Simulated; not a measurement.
# Cs2Mo2Br6, PBE: a self-consistent calculation at fixed positions

Program: an electronic-structure code (development build), plane waves with its own PAW datasets. The cell is a known structure type with other elements put in, then strained and with its atoms displaced. It was generated, and needn't be a real material.

## Input

Lengths are in Å, energies in eV and positions fractional. Keys for the starting density, mixing and convergence are left out.

```yaml
crystal:
  lattice:
    - [7.785913, 0.032657, -0.150604]
    - [-3.864674, 6.636801, 0.033475]
    - [-0.125698, -0.040311, 6.047668]
  atoms:
    - { symbol: Cs, position: [0.355449, 0.669385, 0.719826] }
    - { symbol: Cs, position: [0.697106, 0.35074, 0.260548] }
    - { symbol: Mo, position: [0.011901, 0.009206, 0.020318] }
    - { symbol: Mo, position: [0.012029, 0.001344, 0.471709] }
    - { symbol: Br, position: [0.147028, 0.330905, 0.246763] }
    - { symbol: Br, position: [0.840091, 0.143901, 0.708948] }
    - { symbol: Br, position: [0.72086, 0.859958, 0.198501] }
    - { symbol: Br, position: [0.827778, 0.680158, 0.756412] }
    - { symbol: Br, position: [0.150911, 0.831422, 0.249183] }
    - { symbol: Br, position: [0.305089, 0.142693, 0.708849] }
kpoints:
  mp_grid: { grid: [3, 3, 3], shift: [0.5, 0.5, 0.5] }
magnetization:
  spin_polarized: false
scf:
  occupations: { method: fermi_dirac, width: 0.1143 }
  lower_state_search: "off"
hamiltonian:
  pseudopotentials: { kind: paw }
  xc: pbe
basis:
  ecutwfc: 420
```

## Result

- Free energy: -37959.4800 eV per cell, -3795.9480 eV per atom (its zero depends on the PAW datasets)
- Energy extrapolated to zero smearing: -37959.2851 eV per cell
- Valence electrons: 88
- k-points at the start of the run: 14
- Spin: not polarised

Electrons near each atom are the smooth valence density's integral over a sphere (radii in Å: Cs 1.40, Mo 1.40, Br 1.40). The spheres may overlap, only waves up to 11 Å⁻¹ are summed, and the values aren't ionic charges.

| Atom | Electrons |
|---|---|
| Cs 1 | 6.68 |
| Cs 2 | 6.69 |
| Mo 3 | 12.85 |
| Mo 4 | 12.84 |
| Br 5 | 6.21 |
| Br 6 | 6.16 |
| Br 7 | 6.41 |
| Br 8 | 6.13 |
| Br 9 | 6.26 |
| Br 10 | 6.24 |

Long-wave Fourier components of the smooth valence density, as its integral over the cell times exp(-iG·r), in electrons:

| h k l | d, Å | Re | Im |
|---|---|---|---|
| 1 0 0 | 6.740 | 27.8 | 0.21 |
| 1 -1 0 | 6.693 | 26.1 | 0.03 |
| 0 1 0 | 6.652 | 25.5 | 0.28 |
| 0 0 1 | 6.044 | -2.32 | -3.83 |
| 1 0 -1 | 4.595 | -1.45 | 8.66 |
| 1 -1 -1 | 4.550 | 3.98 | 2.21 |
| 0 1 -1 | 4.502 | 2.57 | 3.94 |
| 0 1 1 | 4.445 | -2.39 | 0.23 |
| 1 -1 1 | 4.424 | -0.76 | -0.51 |
| 1 0 1 | 4.410 | 2.25 | -4.22 |
| 2 -1 0 | 3.890 | 20.0 | -1.70 |
| 1 1 0 | 3.866 | 20.1 | -2.94 |
| 1 -2 0 | 3.840 | 19.8 | -1.23 |
| 2 0 0 | 3.370 | 1.90 | -0.88 |

This state isn't known to be the ground state.
